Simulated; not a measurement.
# Tl8Se16Al8, r2SCAN: a self-consistent calculation at fixed positions

Program: an electronic-structure code (development build), plane waves with its own PAW datasets. The cell is a slab in vacuum. It was generated, and needn't be a real material.

## Input

Lengths are in Å, energies in eV and positions fractional. Keys for the starting density, mixing and convergence are left out.

```yaml
crystal:
  lattice:
    - [6.609057, 0.0, 0.0]
    - [3.022792, -5.666697, 0.0]
    - [0.0, 0.0, 38.42059099]
  atoms:
    - { symbol: Tl, position: [0.003904, 0.078484, 0.24597454] }
    - { symbol: Tl, position: [0.995429, 0.605623, 0.3986609] }
    - { symbol: Tl, position: [0.991754, 0.11345, 0.55118731] }
    - { symbol: Tl, position: [0.989196, 0.628726, 0.70354182] }
    - { symbol: Tl, position: [0.992227, 0.586155, 0.24501212] }
    - { symbol: Tl, position: [0.996726, 0.106298, 0.39916739] }
    - { symbol: Tl, position: [0.993355, 0.6304, 0.55010079] }
    - { symbol: Tl, position: [0.98499, 0.135938, 0.70279265] }
    - { symbol: Se, position: [0.505376, 0.581305, 0.22123554] }
    - { symbol: Se, position: [0.499401, 0.094196, 0.37299807] }
    - { symbol: Se, position: [0.491198, 0.612725, 0.52495824] }
    - { symbol: Se, position: [0.486868, 0.133775, 0.67651395] }
    - { symbol: Se, position: [0.167668, 0.757901, 0.32102713] }
    - { symbol: Se, position: [0.157276, 0.270423, 0.473719] }
    - { symbol: Se, position: [0.152917, 0.796612, 0.62756909] }
    - { symbol: Se, position: [0.160237, 0.304557, 0.77730566] }
    - { symbol: Se, position: [0.507768, 0.082578, 0.27146455] }
    - { symbol: Se, position: [0.499655, 0.603167, 0.42315263] }
    - { symbol: Se, position: [0.492602, 0.117122, 0.57658355] }
    - { symbol: Se, position: [0.48352, 0.642199, 0.72809606] }
    - { symbol: Se, position: [0.836041, 0.420745, 0.32200794] }
    - { symbol: Se, position: [0.832718, 0.936404, 0.47421906] }
    - { symbol: Se, position: [0.826212, 0.461589, 0.62607903] }
    - { symbol: Se, position: [0.811289, 0.983773, 0.77876447] }
    - { symbol: Al, position: [0.494152, 0.349592, 0.32072103] }
    - { symbol: Al, position: [0.492842, 0.853229, 0.47420527] }
    - { symbol: Al, position: [0.493035, 0.372745, 0.62471491] }
    - { symbol: Al, position: [0.488467, 0.897644, 0.77818628] }
    - { symbol: Al, position: [0.499163, 0.842408, 0.32126613] }
    - { symbol: Al, position: [0.496706, 0.367049, 0.47371349] }
    - { symbol: Al, position: [0.49309, 0.869554, 0.62590346] }
    - { symbol: Al, position: [0.481105, 0.403443, 0.77872586] }
kpoints:
  mp_grid: { grid: [3, 3, 1], shift: [0.5, 0.5, 0.0] }
magnetization:
  spin_polarized: false
scf:
  occupations: { method: fermi_dirac }
  lower_state_search: "off"
hamiltonian:
  pseudopotentials: { kind: paw }
  xc: r2scan
efield:
  axis: 3
  dipole_correction: true
  amplitude: 0.254
basis:
  ecutwfc: 500
```

## Result

- Free energy: -183663.4640 eV per cell, -5739.4832 eV per atom (its zero depends on the PAW datasets)
- Energy extrapolated to zero smearing: -183663.3009 eV per cell
- Valence electrons: 384
- k-points at the start of the run: 5
- Spin: not polarised

Electrons near each atom are the smooth valence density's integral over a sphere (radii in Å: Tl 1.40, Se 1.40, Al 1.40). The spheres may overlap, only waves up to 11 Å⁻¹ are summed, and the values aren't ionic charges.

| Atom | Electrons |
|---|---|
| Tl 1 | 11.12 |
| Tl 2 | 11.14 |
| Tl 3 | 11.14 |
| Tl 4 | 11.14 |
| Tl 5 | 11.12 |
| Tl 6 | 11.14 |
| Tl 7 | 11.15 |
| Tl 8 | 11.13 |
| Se 9 | 14.73 |
| Se 10 | 15.03 |
| Se 11 | 15.07 |
| Se 12 | 15.04 |
| Se 13 | 15.06 |
| Se 14 | 15.02 |
| Se 15 | 15.04 |
| Se 16 | 15.02 |
| Se 17 | 15.04 |
| Se 18 | 15.06 |
| Se 19 | 15.09 |
| Se 20 | 15.02 |
| Se 21 | 15.04 |
| Se 22 | 15.02 |
| Se 23 | 15.05 |
| Se 24 | 15.01 |
| Al 25 | 1.96 |
| Al 26 | 1.96 |
| Al 27 | 1.96 |
| Al 28 | 1.88 |
| Al 29 | 1.97 |
| Al 30 | 1.93 |
| Al 31 | 1.99 |
| Al 32 | 1.86 |

Long-wave Fourier components of the smooth valence density, as its integral over the cell times exp(-iG·r), in electrons:

| h k l | d, Å | Re | Im |
|---|---|---|---|
| 0 0 1 | 38.421 | -190 | 5.19 |
| 0 0 2 | 19.210 | -64.5 | 2.99 |
| 0 0 3 | 12.807 | 35.8 | -2.80 |
| 0 0 4 | 9.605 | 52.1 | -3.84 |
| 0 0 5 | 7.684 | 6.40 | -1.59 |
| 0 0 6 | 6.403 | -39.6 | -0.80 |
| 1 0 0 | 5.831 | 13.4 | 2.25 |
| 1 0 1 | 5.765 | -6.72 | 8.14 |
| 1 0 -1 | 5.765 | -8.99 | -8.94 |
| 0 1 0 | 5.667 | 0.28 | -1.08 |
| 0 1 1 | 5.606 | 8.16 | 8.82 |
| 0 1 -1 | 5.606 | -11.7 | -12.5 |
| 1 1 0 | 5.585 | 1.65 | 1.22 |
| 1 0 2 | 5.580 | -1.18 | 4.96 |

This state isn't known to be the ground state.
